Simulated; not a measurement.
# RuRb2Cl6, PBE: a self-consistent calculation at fixed positions

Program: an electronic-structure code (development build), plane waves with its own PAW datasets. The cell is a known structure type with other elements put in, at an estimated volume. It was generated, and needn't be a real material.

## Input

Lengths are in Å, energies in eV and positions fractional. Keys for the starting density, mixing and convergence are left out.

```yaml
crystal:
  lattice:
    - [0.0, 5.08127456, 5.08127456]
    - [5.08127456, 0.0, 5.08127456]
    - [5.08127456, 5.08127456, 0.0]
  atoms:
    - { symbol: Ru, position: [0.0, 0.0, 0.0], spin: 4.0 }
    - { symbol: Rb, position: [0.25, 0.25, 0.25] }
    - { symbol: Rb, position: [0.75, 0.75, 0.75] }
    - { symbol: Cl, position: [0.774904004, 0.225095996, 0.225095996] }
    - { symbol: Cl, position: [0.225095996, 0.774904004, 0.774904004] }
    - { symbol: Cl, position: [0.225095996, 0.774904004, 0.225095996] }
    - { symbol: Cl, position: [0.774904004, 0.225095996, 0.774904004] }
    - { symbol: Cl, position: [0.225095996, 0.225095996, 0.774904004] }
    - { symbol: Cl, position: [0.774904004, 0.774904004, 0.225095996] }
kpoints:
  mp_grid: { grid: [3, 3, 3], shift: [0.0, 0.0, 0.0] }
magnetization:
  spin_polarized: true
scf:
  occupations: { method: fermi_dirac }
hamiltonian:
  pseudopotentials: { kind: paw }
  xc: pbe
basis:
  ecutwfc: 420
```

## Result

- Free energy: -18901.4833 eV per cell, -2100.1648 eV per atom (its zero depends on the PAW datasets)
- Energy extrapolated to zero smearing: -18901.4013 eV per cell
- Valence electrons: 76
- k-points at the start of the run: 4
- Spin: collinear
- Total spin moment of the cell: about 2.0 μB

Electrons near each atom are the smooth valence density's integral over a sphere (radii in Å: Ru 1.40, Rb 1.40, Cl 1.28). The spheres may overlap, only waves up to 11 Å⁻¹ are summed, and the values aren't ionic charges. The spin moments are the program's own, from other spheres that don't overlap.

| Atom | Electrons | Spin moment, μB |
|---|---|---|
| Ru 1 | 15.38 | 1.21 |
| Rb 2 | 7.43 | 0.01 |
| Rb 3 | 7.43 | 0.01 |
| Cl 4 | 6.26 | 0.06 |
| Cl 5 | 6.26 | 0.06 |
| Cl 6 | 6.26 | 0.06 |
| Cl 7 | 6.26 | 0.06 |
| Cl 8 | 6.26 | 0.06 |
| Cl 9 | 6.26 | 0.06 |

Long-wave Fourier components of the smooth valence density, as its integral over the cell times exp(-iG·r), in electrons:

| h k l | d, Å | Re | Im |
|---|---|---|---|
| 0 0 1 | 5.867 | 19.1 | 0.00 |
| 0 1 0 | 5.867 | 19.1 | 0.00 |
| 1 0 0 | 5.867 | 19.1 | 0.00 |
| 1 1 1 | 5.867 | 19.1 | 0.00 |
| 0 1 1 | 5.081 | 11.6 | 0.00 |
| 1 0 1 | 5.081 | 11.6 | 0.00 |
| 1 1 0 | 5.081 | 11.6 | 0.00 |
| 0 1 -1 | 3.593 | 13.1 | 0.00 |
| 1 0 -1 | 3.593 | 13.1 | 0.00 |
| 1 1 2 | 3.593 | 13.1 | 0.00 |
| 1 2 1 | 3.593 | 13.1 | 0.00 |
| 1 -1 0 | 3.593 | 13.1 | 0.00 |
| 2 1 1 | 3.593 | 13.1 | 0.00 |
| 0 1 2 | 3.064 | 8.63 | 0.00 |

This state isn't known to be the ground state.
